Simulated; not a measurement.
# In2Sm2, r2SCAN: a self-consistent calculation at fixed positions

Program: an electronic-structure code (development build), plane waves with its own PAW datasets. The cell is a known structure type with other elements put in, then strained and with its atoms displaced. It was generated, and needn't be a real material.

## Input

Lengths are in Å, energies in eV and positions fractional. Keys for the starting density, mixing and convergence are left out.

```yaml
crystal:
  lattice:
    - [4.430995, -0.014498, -0.027867]
    - [2.234949, -5.980913, 0.101608]
    - [0.028721, 0.088756, -4.727569]
  atoms:
    - { symbol: In, position: [0.377407, 0.23536, 0.696417] }
    - { symbol: In, position: [0.631118, 0.797275, 0.300395] }
    - { symbol: Sm, position: [0.098405, 0.705844, 0.751643] }
    - { symbol: Sm, position: [0.81954, 0.274583, 0.207458] }
kpoints:
  mp_grid: { grid: [4, 3, 4], shift: [0.0, 0.5, 0.5] }
magnetization:
  spin_polarized: false
scf:
  occupations: { method: gaussian, width: 0.075 }
  lower_state_search: standard
hamiltonian:
  pseudopotentials: { kind: paw }
  xc: r2scan
basis:
  ecutwfc: 500
```

## Result

- Free energy: -27730.8254 eV per cell, -6932.7064 eV per atom (its zero depends on the PAW datasets)
- Energy extrapolated to zero smearing: -27730.8120 eV per cell
- Valence electrons: 58
- k-points at the start of the run: 24
- Spin: not polarised

Electrons near each atom are the smooth valence density's integral over a sphere (radii in Å: In 1.40, Sm 1.40). The spheres may overlap, only waves up to 11 Å⁻¹ are summed, and the values aren't ionic charges.

| Atom | Electrons |
|---|---|
| In 1 | 11.60 |
| In 2 | 11.56 |
| Sm 3 | 13.70 |
| Sm 4 | 13.65 |

Long-wave Fourier components of the smooth valence density, as its integral over the cell times exp(-iG·r), in electrons:

| h k l | d, Å | Re | Im |
|---|---|---|---|
| 0 1 0 | 5.970 | -1.44 | -0.80 |
| 0 0 1 | 4.725 | -3.34 | 0.36 |
| 1 1 0 | 4.163 | -2.99 | 6.45 |
| 1 0 0 | 4.145 | 0.38 | 4.02 |
| 0 1 -1 | 3.776 | 1.73 | 0.71 |
| 0 1 1 | 3.638 | -4.62 | -5.29 |
| 1 0 1 | 3.155 | 28.4 | 5.49 |
| 1 1 -1 | 3.126 | 27.4 | 1.25 |
| 1 1 1 | 3.121 | -15.2 | -4.95 |
| 1 0 -1 | 3.078 | -18.9 | -1.27 |
| 0 2 0 | 2.985 | -29.3 | 0.97 |
| 1 2 0 | 2.971 | -8.93 | -7.03 |
| 1 -1 0 | 2.951 | -6.45 | -2.28 |
| 0 2 -1 | 2.568 | -8.69 | 0.19 |

This state isn't known to be the ground state.
